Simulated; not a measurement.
# Yb2Pt6, r2SCAN: a self-consistent calculation at fixed positions

Program: an electronic-structure code (development build), plane waves with its own PAW datasets. The cell matches entry 1522642 of the Crystallography Open Database, at 0.990 times its volume per atom.

## Input

Lengths are in Å, energies in eV and positions fractional. Keys for the starting density, mixing and convergence are left out.

```yaml
crystal:
  lattice:
    - [4.06780018, 0.0, 0.0]
    - [0.0, 8.13560036, 0.0]
    - [0.0, 0.0, 4.06780018]
  atoms:
    - { symbol: Yb, position: [0.0, 0.0, 0.0] }
    - { symbol: Yb, position: [0.0, 0.5, 0.0] }
    - { symbol: Pt, position: [0.0, 0.25, 0.5] }
    - { symbol: Pt, position: [0.0, 0.75, 0.5] }
    - { symbol: Pt, position: [0.5, 0.0, 0.5] }
    - { symbol: Pt, position: [0.5, 0.5, 0.5] }
    - { symbol: Pt, position: [0.5, 0.25, 0.0] }
    - { symbol: Pt, position: [0.5, 0.75, 0.0] }
kpoints:
  mp_grid: { grid: [5, 3, 5], shift: [0.0, 0.0, 0.0] }
magnetization:
  spin_polarized: true
scf:
  occupations: { method: fermi_dirac }
hamiltonian:
  pseudopotentials: { kind: paw }
  xc: r2scan
basis:
  ecutwfc: 500
```

## Result

- Free energy: -102839.8208 eV per cell, -12854.9776 eV per atom (its zero depends on the PAW datasets)
- Energy extrapolated to zero smearing: -102839.6725 eV per cell
- Valence electrons: 156
- k-points at the start of the run: 38 (the crystal's symmetry wasn't imposed)
- Spin: collinear
- Total spin moment of the cell: about 1.5 μB

Electrons near each atom are the smooth valence density's integral over a sphere (radii in Å: Yb 1.40, Pt 1.40). The spheres may overlap, only waves up to 11 Å⁻¹ are summed, and the values aren't ionic charges. The spin moments are the program's own, from other spheres that don't overlap.

| Atom | Electrons | Spin moment, μB |
|---|---|---|
| Yb 1 | 22.24 | 0.69 |
| Yb 2 | 22.24 | 0.69 |
| Pt 3 | 17.05 | 0.03 |
| Pt 4 | 17.05 | 0.03 |
| Pt 5 | 17.05 | 0.03 |
| Pt 6 | 17.05 | 0.03 |
| Pt 7 | 17.05 | 0.03 |
| Pt 8 | 17.05 | 0.03 |

Long-wave Fourier components of the smooth valence density, as its integral over the cell times exp(-iG·r), in electrons:

| h k l | d, Å | Re | Im |
|---|---|---|---|
| 0 0 1 | 4.068 | 11.0 | 0.00 |
| 0 2 0 | 4.068 | 11.0 | 0.00 |
| 1 0 0 | 4.068 | 11.0 | 0.00 |
| 0 2 1 | 2.876 | 11.0 | 0.00 |
| 0 2 -1 | 2.876 | 11.0 | 0.00 |
| 1 0 1 | 2.876 | 10.9 | 0.00 |
| 1 0 -1 | 2.876 | 10.9 | 0.00 |
| 1 2 0 | 2.876 | 11.0 | 0.00 |
| 1 -2 0 | 2.876 | 11.0 | 0.00 |
| 1 2 1 | 2.349 | 76.6 | 0.00 |
| 1 2 -1 | 2.349 | 76.6 | 0.00 |
| 1 -2 1 | 2.349 | 76.6 | 0.00 |
| 1 -2 -1 | 2.349 | 76.6 | 0.00 |
| 0 0 2 | 2.034 | 63.4 | 0.00 |

This state isn't known to be the ground state.
